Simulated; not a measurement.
# Si2Ag2Gd, PBE: a self-consistent calculation at fixed positions

Program: an electronic-structure code (development build), plane waves with its own PAW datasets. The cell matches entry 1509806 of the Crystallography Open Database, at 1.039 times its volume per atom.

## Input

Lengths are in Å, energies in eV and positions fractional. Keys for the starting density, mixing and convergence are left out.

```yaml
crystal:
  lattice:
    - [0.0, 4.204492, 0.0]
    - [4.204492, 0.0, 0.0]
    - [2.102246, 2.102246, -5.423501]
  atoms:
    - { symbol: Si, position: [0.375, 0.375, 0.25] }
    - { symbol: Si, position: [0.625, 0.625, 0.75] }
    - { symbol: Ag, position: [0.75, 0.25, 0.5] }
    - { symbol: Ag, position: [0.25, 0.75, 0.5] }
    - { symbol: Gd, position: [0.0, 0.0, 0.0] }
kpoints:
  mp_grid: { grid: [5, 5, 4], shift: [0.5, 0.5, 0.0] }
magnetization:
  spin_polarized: false
scf:
  occupations: { method: fermi_dirac }
  lower_state_search: "off"
hamiltonian:
  pseudopotentials: { kind: paw }
  xc: pbe
basis:
  ecutwfc: 420
```

## Result

- Free energy: -25779.4839 eV per cell, -5155.8968 eV per atom (its zero depends on the PAW datasets)
- Energy extrapolated to zero smearing: -25779.0414 eV per cell
- Valence electrons: 64
- k-points at the start of the run: 33
- Spin: not polarised

Electrons near each atom are the smooth valence density's integral over a sphere (radii in Å: Si 1.40, Ag 1.40, Gd 1.40). The spheres may overlap, only waves up to 11 Å⁻¹ are summed, and the values aren't ionic charges.

| Atom | Electrons |
|---|---|
| Si 1 | 3.43 |
| Si 2 | 3.43 |
| Ag 3 | 18.36 |
| Ag 4 | 18.36 |
| Gd 5 | 15.78 |

Long-wave Fourier components of the smooth valence density, as its integral over the cell times exp(-iG·r), in electrons:

| h k l | d, Å | Re | Im |
|---|---|---|---|
| 0 0 1 | 5.423 | -18.3 | 0.00 |
| 0 1 0 | 3.920 | 10.0 | 0.00 |
| 0 1 1 | 3.920 | 10.0 | 0.00 |
| 1 0 0 | 3.920 | 10.0 | 0.00 |
| 1 0 1 | 3.920 | 10.0 | 0.00 |
| 1 1 1 | 2.973 | -12.6 | 0.00 |
| 1 -1 0 | 2.973 | -12.6 | 0.00 |
| 0 1 2 | 2.741 | 10.8 | 0.00 |
| 0 1 -1 | 2.741 | 10.8 | 0.00 |
| 1 0 2 | 2.741 | 10.8 | 0.00 |
| 1 0 -1 | 2.741 | 10.8 | 0.00 |
| 0 0 2 | 2.712 | 31.2 | 0.00 |
| 1 1 0 | 2.607 | 31.7 | 0.00 |
| 1 1 2 | 2.607 | 31.7 | 0.00 |

This state isn't known to be the ground state.
